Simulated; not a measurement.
# Fe2Be4O8, r2SCAN: a self-consistent calculation at fixed positions

Program: an electronic-structure code (development build), plane waves with its own PAW datasets. The cell is a known structure type with other elements put in, at an estimated volume. It was generated, and needn't be a real material.

## Input

Lengths are in Å, energies in eV and positions fractional. Keys for the starting density, mixing and convergence are left out.

```yaml
crystal:
  lattice:
    - [0.0, 3.854186, 3.854186]
    - [3.854186, 0.0, 3.854186]
    - [3.854186, 3.854186, 0.0]
  atoms:
    - { symbol: Fe, position: [0.125, 0.125, 0.125] }
    - { symbol: Fe, position: [0.875, 0.875, 0.875] }
    - { symbol: Be, position: [0.5, 0.5, 0.5] }
    - { symbol: Be, position: [0.0, 0.5, 0.5] }
    - { symbol: Be, position: [0.5, 0.5, 0.0] }
    - { symbol: Be, position: [0.5, 0.0, 0.5] }
    - { symbol: O, position: [0.2633, 0.2633, 0.2633] }
    - { symbol: O, position: [0.2899, 0.7367, 0.7367] }
    - { symbol: O, position: [0.2633, 0.2633, 0.7101] }
    - { symbol: O, position: [0.7367, 0.2899, 0.7367] }
    - { symbol: O, position: [0.7101, 0.2633, 0.2633] }
    - { symbol: O, position: [0.7367, 0.7367, 0.7367] }
    - { symbol: O, position: [0.2633, 0.7101, 0.2633] }
    - { symbol: O, position: [0.7367, 0.7367, 0.2899] }
kpoints:
  mp_grid: { grid: [4, 4, 4], shift: [0.0, 0.0, 0.0] }
magnetization:
  spin_polarized: false
scf:
  occupations: { method: cold, width: 0.098 }
  lower_state_search: "off"
hamiltonian:
  pseudopotentials: { kind: paw }
  xc: r2scan
basis:
  ecutwfc: 500
```

## Result

- Free energy: -13896.6785 eV per cell, -992.6199 eV per atom (its zero depends on the PAW datasets)
- Energy extrapolated to zero smearing: -13896.6785 eV per cell
- Valence electrons: 88
- k-points at the start of the run: 8
- Spin: not polarised

Electrons near each atom are the smooth valence density's integral over a sphere (radii in Å: Fe 1.40, Be 1.31, O 0.95). The spheres may overlap, only waves up to 11 Å⁻¹ are summed, and the values aren't ionic charges.

| Atom | Electrons |
|---|---|
| Fe 1 | 16.56 |
| Fe 2 | 16.56 |
| Be 3 | 3.22 |
| Be 4 | 3.22 |
| Be 5 | 3.22 |
| Be 6 | 3.22 |
| O 7 | 5.77 |
| O 8 | 5.77 |
| O 9 | 5.77 |
| O 10 | 5.77 |
| O 11 | 5.77 |
| O 12 | 5.77 |
| O 13 | 5.77 |
| O 14 | 5.77 |

Long-wave Fourier components of the smooth valence density, as its integral over the cell times exp(-iG·r), in electrons:

| h k l | d, Å | Re | Im |
|---|---|---|---|
| 0 1 0 | 4.450 | 11.4 | 0.00 |
| 1 0 0 | 4.450 | 11.4 | 0.00 |
| 0 0 1 | 4.450 | 11.4 | 0.00 |
| 1 1 1 | 4.450 | -11.4 | 0.00 |
| 1 -1 0 | 2.725 | 22.0 | 0.00 |
| 0 1 -1 | 2.725 | 22.0 | 0.00 |
| 1 0 -1 | 2.725 | 22.0 | 0.00 |
| 1 2 1 | 2.725 | -22.0 | 0.00 |
| 2 1 1 | 2.725 | -22.0 | 0.00 |
| 1 1 2 | 2.725 | -22.0 | 0.00 |
| 1 2 0 | 2.324 | -12.7 | 0.00 |
| 1 -1 1 | 2.324 | 12.7 | 0.00 |
| 1 -1 -1 | 2.324 | 12.7 | 0.00 |
| 2 1 0 | 2.324 | -12.7 | 0.00 |

This state isn't known to be the ground state.
